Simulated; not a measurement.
# La3Br3GaLi, a composed functional: a self-consistent calculation at fixed positions

Program: an electronic-structure code (development build), plane waves with its own PAW datasets. The cell is a crystal's, with a point defect. It was generated, and needn't be a real material.

## Input

Lengths are in Å, energies in eV and positions fractional. Keys for the starting density, mixing and convergence are left out.

```yaml
crystal:
  lattice:
    - [6.189718, 0.000189, 0.148402]
    - [0.000189, 6.413015, -0.103544]
    - [0.148402, -0.103544, 6.342584]
  atoms:
    - { symbol: La, position: [0.479334, 0.522007, 0.979572] }
    - { symbol: La, position: [0.963142, 0.522701, 0.464241] }
    - { symbol: La, position: [0.489229, 0.942617, 0.518032] }
    - { symbol: Br, position: [0.549511, 0.006819, 0.962265] }
    - { symbol: Br, position: [0.010606, 0.492939, 0.986897] }
    - { symbol: Br, position: [0.078311, 0.001815, 0.529515] }
    - { symbol: Ga, position: [0.525743, 0.526751, 0.501297] }
    - { symbol: Li, position: [0.03212, 0.979508, 0.023746] }
kpoints:
  mp_grid: { grid: [2, 2, 2], shift: [0, 0, 0] }
magnetization:
  spin_polarized: false
scf:
  occupations: { method: methfessel_paxton, width: 0.2287 }
hamiltonian:
  pseudopotentials: { kind: paw }
  xc:
    exchange: pbe
    correlation: pbe
    exx: { coeff: 0.368, omega: 0.265 }
basis:
  ecutwfc: 420
```

## Result

The hybrid ran on the mesh above. Its free energy and density were then corrected to a 3×3×3 mesh, by adding the change that a PBE run showed between the two meshes.

- Free energy: -31123.9541 eV per cell, -3890.4943 eV per atom (its zero depends on the PAW datasets)
- Valence electrons: 70
- k-points at the start of the run: 8
- Spin: not polarised

Electrons near each atom are the smooth valence density's integral over a sphere (radii in Å: La 1.40, Br 1.40, Ga 1.40, Li 1.40). The spheres may overlap, only waves up to 11 Å⁻¹ are summed, and the values aren't ionic charges.

| Atom | Electrons |
|---|---|
| La 1 | 8.12 |
| La 2 | 8.17 |
| La 3 | 8.30 |
| Br 4 | 6.15 |
| Br 5 | 6.16 |
| Br 6 | 6.24 |
| Ga 7 | 12.18 |
| Li 8 | 2.24 |

Long-wave Fourier components of the smooth valence density, as its integral over the cell times exp(-iG·r), in electrons:

| h k l | d, Å | Re | Im |
|---|---|---|---|
| 0 1 0 | 6.410 | -12.6 | 7.22 |
| 0 0 1 | 6.335 | -12.3 | 2.76 |
| 1 0 0 | 6.185 | -12.8 | 0.41 |
| 0 1 -1 | 4.581 | 1.96 | -6.96 |
| 1 0 1 | 4.534 | 3.63 | -4.14 |
| 1 1 0 | 4.454 | 1.69 | -7.65 |
| 1 -1 0 | 4.448 | 1.91 | 0.24 |
| 0 1 1 | 4.434 | 2.07 | -1.75 |
| 1 0 -1 | 4.324 | 2.71 | 2.48 |
| 1 -1 1 | 3.741 | -5.06 | 4.89 |
| 1 1 1 | 3.663 | -2.99 | 9.57 |
| 1 1 -1 | 3.624 | -3.48 | 8.43 |
| 1 -1 -1 | 3.547 | -3.50 | 3.77 |
| 0 2 0 | 3.205 | 31.9 | -2.52 |

This state isn't known to be the ground state.
